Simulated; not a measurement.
# Au4Cs4O4, PBE: a self-consistent calculation at fixed positions

Program: an electronic-structure code (development build), plane waves with its own PAW datasets. The cell is strained, with displaced atoms. It was generated, and needn't be a real material.

## Input

Lengths are in Å, energies in eV and positions fractional. Keys for the starting density, mixing and convergence are left out.

```yaml
crystal:
  lattice:
    - [-0.128698, -0.031022, 6.410264]
    - [5.24772, -5.141864, 3.12477]
    - [5.290368, 5.055814, -3.336541]
  atoms:
    - { symbol: Au, position: [0.147514, 0.002396, 0.294061] }
    - { symbol: Au, position: [0.141931, 0.704599, 0.996988] }
    - { symbol: Au, position: [0.861258, 0.999398, 0.707615] }
    - { symbol: Au, position: [0.850967, 0.28916, 0.001907] }
    - { symbol: Cs, position: [0.503938, 0.698836, 0.700076] }
    - { symbol: Cs, position: [0.192236, 0.297722, 0.695193] }
    - { symbol: Cs, position: [0.503418, 0.302921, 0.297805] }
    - { symbol: Cs, position: [0.796887, 0.696372, 0.29659] }
    - { symbol: O, position: [0.998892, 0.29876, 0.291629] }
    - { symbol: O, position: [0.287115, 0.710426, 0.296347] }
    - { symbol: O, position: [0.002841, 0.707192, 0.701256] }
    - { symbol: O, position: [0.709036, 0.285917, 0.704563] }
kpoints:
  mp_grid: { grid: [4, 3, 3], shift: [0.5, 0.5, 0.5] }
magnetization:
  spin_polarized: false
scf:
  occupations: { method: fermi_dirac }
  lower_state_search: "off"
hamiltonian:
  pseudopotentials: { kind: paw }
  xc: pbe
basis:
  ecutwfc: 420
```

## Result

- Free energy: -77549.8188 eV per cell, -6462.4849 eV per atom (its zero depends on the PAW datasets)
- Energy extrapolated to zero smearing: -77549.8188 eV per cell
- Valence electrons: 136
- k-points at the start of the run: 18
- Spin: not polarised

Electrons near each atom are the smooth valence density's integral over a sphere (radii in Å: Au 1.40, Cs 1.40, O 0.95). The spheres may overlap, only waves up to 11 Å⁻¹ are summed, and the values aren't ionic charges.

| Atom | Electrons |
|---|---|
| Au 1 | 17.76 |
| Au 2 | 17.77 |
| Au 3 | 17.80 |
| Au 4 | 17.81 |
| Cs 5 | 6.70 |
| Cs 6 | 6.69 |
| Cs 7 | 6.70 |
| Cs 8 | 6.69 |
| O 9 | 5.52 |
| O 10 | 5.51 |
| O 11 | 5.51 |
| O 12 | 5.52 |

Long-wave Fourier components of the smooth valence density, as the integral over the cell of the density times exp(-iG·r), in electrons:

| h k l | d, Å | Re | Im |
|---|---|---|---|
| 0 1 0 | 7.376 | 10.4 | -0.40 |
| 0 0 1 | 7.253 | 9.89 | -0.04 |
| 1 0 -1 | 5.574 | 38.1 | -0.02 |
| 1 1 -1 | 5.445 | 38.9 | 0.15 |
| 1 0 0 | 5.394 | 40.1 | 0.21 |
| 1 1 0 | 5.378 | 39.3 | -0.25 |
| 0 1 1 | 5.265 | -13.9 | 0.48 |
| 0 1 -1 | 5.083 | -12.4 | -0.79 |
| 1 -1 -1 | 3.852 | -10.1 | -0.39 |
| 1 0 -2 | 3.834 | -11.6 | 0.75 |
| 1 1 -2 | 3.756 | -10.3 | 1.06 |
| 1 -1 0 | 3.755 | -10.2 | -0.44 |
| 1 2 0 | 3.738 | -10.0 | -2.00 |
| 1 2 -1 | 3.726 | -10.3 | -1.97 |

This state isn't known to be the ground state.
